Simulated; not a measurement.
# Cr2O2Br2, a composed functional: a self-consistent calculation at fixed positions

Program: an electronic-structure code (development build), plane waves with its own PAW datasets. The cell matches entry 1534386 of the Crystallography Open Database, at 1.024 times its volume per atom.

## Input

Lengths are in Å, energies in eV and positions fractional. Keys for the starting density, mixing and convergence are left out.

```yaml
crystal:
  lattice:
    - [3.893558, 0.0, 0.0]
    - [0.0, 3.257566, 0.0]
    - [0.0, 0.0, 8.426131]
  atoms:
    - { symbol: Cr, position: [0.25, 0.25, 0.102], spin: 3.0 }
    - { symbol: Cr, position: [0.75, 0.75, 0.898], spin: 3.0 }
    - { symbol: O, position: [0.25, 0.75, 0.965] }
    - { symbol: O, position: [0.75, 0.25, 0.035] }
    - { symbol: Br, position: [0.25, 0.75, 0.32] }
    - { symbol: Br, position: [0.75, 0.25, 0.68] }
kpoints:
  mp_grid: { grid: [3, 3, 1], shift: [0, 0, 0] }
magnetization:
  spin_polarized: true
scf:
  occupations: { method: fermi_dirac, width: 0.0151 }
hamiltonian:
  pseudopotentials: { kind: paw }
  xc: { preset: r2scan0, exx: 0.069 }
basis:
  ecutwfc: 500
```

## Result

The hybrid ran on the mesh above. Its free energy and density were then corrected to a 5×6×2 mesh, by adding the change that an r2SCAN run showed between the two meshes.

- Free energy: -13492.3705 eV per cell, -2248.7284 eV per atom (its zero depends on the PAW datasets)
- Valence electrons: 54
- k-points at the start of the run: 4
- Spin: collinear
- Total spin moment of the cell: about 6.0 μB

Electrons near each atom are the smooth valence density's integral over a sphere (radii in Å: Cr 1.40, O 0.95, Br 1.40). The spheres may overlap, only waves up to 11 Å⁻¹ are summed, and the values aren't ionic charges. The spin moments are the program's own, from other spheres that don't overlap.

| Atom | Electrons | Spin moment, μB |
|---|---|---|
| Cr 1 | 13.68 | 2.48 |
| Cr 2 | 13.68 | 2.48 |
| O 3 | 5.80 | 0.01 |
| O 4 | 5.80 | 0.01 |
| Br 5 | 6.20 | -0.01 |
| Br 6 | 6.20 | -0.01 |

Long-wave Fourier components of the smooth valence density, as its integral over the cell times exp(-iG·r), in electrons:

| h k l | d, Å | Re | Im |
|---|---|---|---|
| 0 0 1 | 8.426 | 26.9 | 0.00 |
| 0 0 2 | 4.213 | 9.89 | 0.00 |
| 1 0 1 | 3.534 | -16.7 | 0.00 |
| 1 0 -1 | 3.534 | 16.7 | 0.00 |
| 0 1 1 | 3.038 | -7.76 | 0.00 |
| 0 1 -1 | 3.038 | 7.76 | 0.00 |
| 1 0 2 | 2.860 | -9.62 | 0.00 |
| 1 0 -2 | 2.860 | 9.62 | 0.00 |
| 0 0 3 | 2.809 | 5.57 | 0.00 |
| 0 1 2 | 2.577 | -22.6 | 0.00 |
| 0 1 -2 | 2.577 | 22.6 | 0.00 |
| 1 1 0 | 2.498 | -4.69 | 0.00 |
| 1 -1 0 | 2.498 | 4.69 | 0.00 |
| 1 1 1 | 2.395 | -6.63 | 0.00 |

This state isn't known to be the ground state. A hybrid can settle in a wrong state on a partly filled d or f shell, so these values are doubtful.
